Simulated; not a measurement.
# Eu4H8, PBE: a self-consistent calculation at fixed positions

Program: an electronic-structure code (development build), plane waves with its own PAW datasets. The cell is strained, with displaced atoms. It was generated, and needn't be a real material.

## Input

Lengths are in Å, energies in eV and positions fractional. Keys for the starting density, mixing and convergence are left out.

```yaml
crystal:
  lattice:
    - [6.253057, 0.028609, 0.081016]
    - [0.017407, 3.820073, -0.001766]
    - [0.093443, -0.003348, 7.105514]
  atoms:
    - { symbol: Eu, position: [0.261662, 0.251255, 0.381938] }
    - { symbol: Eu, position: [0.238431, 0.755314, 0.880898] }
    - { symbol: Eu, position: [0.758943, 0.234727, 0.113282] }
    - { symbol: Eu, position: [0.737206, 0.738019, 0.610224] }
    - { symbol: H, position: [0.030306, 0.223522, 0.681418] }
    - { symbol: H, position: [0.477145, 0.748265, 0.176652] }
    - { symbol: H, position: [0.532343, 0.243653, 0.813965] }
    - { symbol: H, position: [0.973454, 0.753684, 0.325166] }
    - { symbol: H, position: [0.157395, 0.236785, 0.075427] }
    - { symbol: H, position: [0.36976, 0.737602, 0.575578] }
    - { symbol: H, position: [0.640574, 0.258347, 0.428479] }
    - { symbol: H, position: [0.855061, 0.741254, 0.918861] }
kpoints:
  mp_grid: { grid: [3, 5, 3], shift: [0.0, 0.5, 0.5] }
magnetization:
  spin_polarized: false
scf:
  occupations: { method: fermi_dirac }
  lower_state_search: "off"
hamiltonian:
  pseudopotentials: { kind: paw }
  xc: pbe
basis:
  ecutwfc: 420
```

## Result

- Free energy: -35172.6379 eV per cell, -2931.0532 eV per atom (its zero depends on the PAW datasets)
- Energy extrapolated to zero smearing: -35171.0129 eV per cell
- Valence electrons: 76
- k-points at the start of the run: 23
- Spin: not polarised

Electrons near each atom are the smooth valence density's integral over a sphere (radii in Å: Eu 1.40, H 0.66). The spheres may overlap, only waves up to 11 Å⁻¹ are summed, and the values aren't ionic charges.

| Atom | Electrons |
|---|---|
| Eu 1 | 14.71 |
| Eu 2 | 14.71 |
| Eu 3 | 14.70 |
| Eu 4 | 14.72 |
| H 5 | 0.60 |
| H 6 | 0.60 |
| H 7 | 0.60 |
| H 8 | 0.60 |
| H 9 | 0.66 |
| H 10 | 0.67 |
| H 11 | 0.66 |
| H 12 | 0.66 |

Long-wave Fourier components of the smooth valence density, as its integral over the cell times exp(-iG·r), in electrons:

| h k l | d, Å | Re | Im |
|---|---|---|---|
| 0 0 1 | 7.104 | -0.32 | -0.05 |
| 1 0 0 | 6.251 | -0.52 | 0.04 |
| 1 0 1 | 4.755 | 3.46 | -0.02 |
| 1 0 -1 | 4.633 | 3.05 | -0.32 |
| 0 1 0 | 3.820 | 0.65 | 0.03 |
| 0 0 2 | 3.552 | 5.37 | 0.22 |
| 0 1 -1 | 3.366 | 28.5 | 0.26 |
| 0 1 1 | 3.363 | -24.9 | -1.33 |
| 1 1 0 | 3.273 | 0.26 | -0.02 |
| 1 -1 0 | 3.246 | 0.48 | -0.27 |
| 2 0 0 | 3.126 | -37.4 | -0.54 |
| 1 0 2 | 3.123 | 36.9 | 2.11 |
| 1 0 -2 | 3.054 | -36.5 | 1.19 |
| 1 1 1 | 2.987 | 28.1 | 1.79 |

This state isn't known to be the ground state.
